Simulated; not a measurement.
# SmCu5, PBE: a self-consistent calculation at fixed positions

Program: an electronic-structure code (development build), plane waves with its own PAW datasets. The cell is strained, with displaced atoms. It was generated, and needn't be a real material.

## Input

Lengths are in Å, energies in eV and positions fractional. Keys for the starting density, mixing and convergence are left out.

```yaml
crystal:
  lattice:
    - [2.606144, 4.466625, -0.349336]
    - [-2.479541, 4.39353, -0.357368]
    - [0.006489, -0.329613, 4.101165]
  atoms:
    - { symbol: Sm, position: [0.999256, 0.027935, 0.015796] }
    - { symbol: Cu, position: [0.320698, 0.326985, 0.995483] }
    - { symbol: Cu, position: [0.694372, 0.676928, 0.004552] }
    - { symbol: Cu, position: [0.47309, 0.473884, 0.467948] }
    - { symbol: Cu, position: [0.532208, 0.94026, 0.516493] }
    - { symbol: Cu, position: [0.98101, 0.517615, 0.497436] }
kpoints:
  mp_grid: { grid: [4, 4, 5], shift: [0.5, 0.0, 0.0] }
magnetization:
  spin_polarized: false
scf:
  occupations: { method: fermi_dirac }
  lower_state_search: "off"
hamiltonian:
  pseudopotentials: { kind: paw }
  xc: pbe
basis:
  ecutwfc: 420
```

## Result

- Free energy: -41365.9480 eV per cell, -6894.3247 eV per atom (its zero depends on the PAW datasets)
- Energy extrapolated to zero smearing: -41365.5033 eV per cell
- Valence electrons: 111
- k-points at the start of the run: 40
- Spin: not polarised

Electrons near each atom are the smooth valence density's integral over a sphere (radii in Å: Sm 1.40, Cu 1.40). The spheres may overlap, only waves up to 11 Å⁻¹ are summed, and the values aren't ionic charges.

| Atom | Electrons |
|---|---|
| Sm 1 | 13.71 |
| Cu 2 | 18.80 |
| Cu 3 | 18.75 |
| Cu 4 | 18.70 |
| Cu 5 | 18.79 |
| Cu 6 | 18.83 |

Long-wave Fourier components of the smooth valence density, as its integral over the cell times exp(-iG·r), in electrons:

| h k l | d, Å | Re | Im |
|---|---|---|---|
| 1 0 0 | 4.455 | -17.5 | 3.20 |
| 1 1 0 | 4.386 | -27.4 | 1.76 |
| 0 1 0 | 4.344 | -21.2 | 3.38 |
| 0 0 1 | 4.062 | -4.85 | -2.95 |
| 1 1 -1 | 3.249 | 5.12 | 2.48 |
| 1 0 -1 | 3.121 | 11.6 | -1.97 |
| 0 1 -1 | 3.100 | 11.1 | -9.78 |
| 1 0 1 | 2.895 | 10.9 | -1.37 |
| 0 1 1 | 2.849 | 9.49 | -2.15 |
| 1 1 1 | 2.769 | 4.99 | -6.85 |
| 2 1 0 | 2.567 | 21.0 | -12.5 |
| 1 -1 0 | 2.542 | 22.9 | 4.68 |
| 1 2 0 | 2.503 | 22.6 | -18.8 |
| 2 1 -1 | 2.318 | 42.5 | 1.20 |

This state isn't known to be the ground state.
